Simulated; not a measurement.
# BrNa, PBE: a self-consistent calculation at fixed positions

Program: an electronic-structure code (development build), plane waves with its own PAW datasets. The cell is strained, with displaced atoms. It was generated, and needn't be a real material.

## Input

Lengths are in Å, energies in eV and positions fractional. Keys for the starting density, mixing and convergence are left out.

```yaml
crystal:
  lattice:
    - [0.041112, 3.002541, 2.98956]
    - [3.043331, 0.032075, 2.998597]
    - [3.025751, 2.993998, 0.049655]
  atoms:
    - { symbol: Br, position: [0.000798, 0.960068, 0.066875] }
    - { symbol: Na, position: [0.507366, 0.521037, 0.4992] }
kpoints:
  mp_grid: { grid: [5, 5, 5], shift: [0.0, 0.0, 0.0] }
magnetization:
  spin_polarized: false
scf:
  occupations: { method: gaussian, width: 0.03 }
  lower_state_search: "off"
hamiltonian:
  pseudopotentials: { kind: paw }
  xc: pbe
basis:
  ecutwfc: 420
```

## Result

- Free energy: -4272.7128 eV per cell, -2136.3564 eV per atom (its zero depends on the PAW datasets)
- Energy extrapolated to zero smearing: -4272.7128 eV per cell
- Valence electrons: 16
- k-points at the start of the run: 63
- Spin: not polarised

Electrons near each atom are the smooth valence density's integral over a sphere (radii in Å: Br 1.40, Na 1.40). The spheres may overlap, only waves up to 11 Å⁻¹ are summed, and the values aren't ionic charges.

| Atom | Electrons |
|---|---|
| Br 1 | 6.13 |
| Na 2 | 8.24 |

Long-wave Fourier components of the smooth valence density, as the integral over the cell of the density times exp(-iG·r), in electrons:

| h k l | d, Å | Re | Im |
|---|---|---|---|
| 1 1 1 | 3.498 | -3.25 | 0.57 |
| 0 1 0 | 3.448 | -3.40 | 1.85 |
| 1 0 0 | 3.435 | -3.35 | 0.31 |
| 0 0 1 | 3.421 | -3.69 | -1.53 |
| 0 1 1 | 3.014 | 9.48 | -1.34 |
| 1 0 1 | 2.982 | 9.22 | -1.45 |
| 1 1 0 | 2.969 | 9.26 | -0.49 |
| 1 2 1 | 2.136 | 6.36 | -1.60 |
| 1 1 2 | 2.128 | 6.34 | -1.51 |
| 2 1 1 | 2.118 | 6.40 | -1.39 |
| 1 -1 0 | 2.112 | 6.48 | 0.23 |
| 1 0 -1 | 2.095 | 6.38 | 0.10 |
| 0 1 -1 | 2.090 | 6.18 | -0.17 |
| 1 2 2 | 1.829 | -4.38 | 1.34 |

This state isn't known to be the ground state.
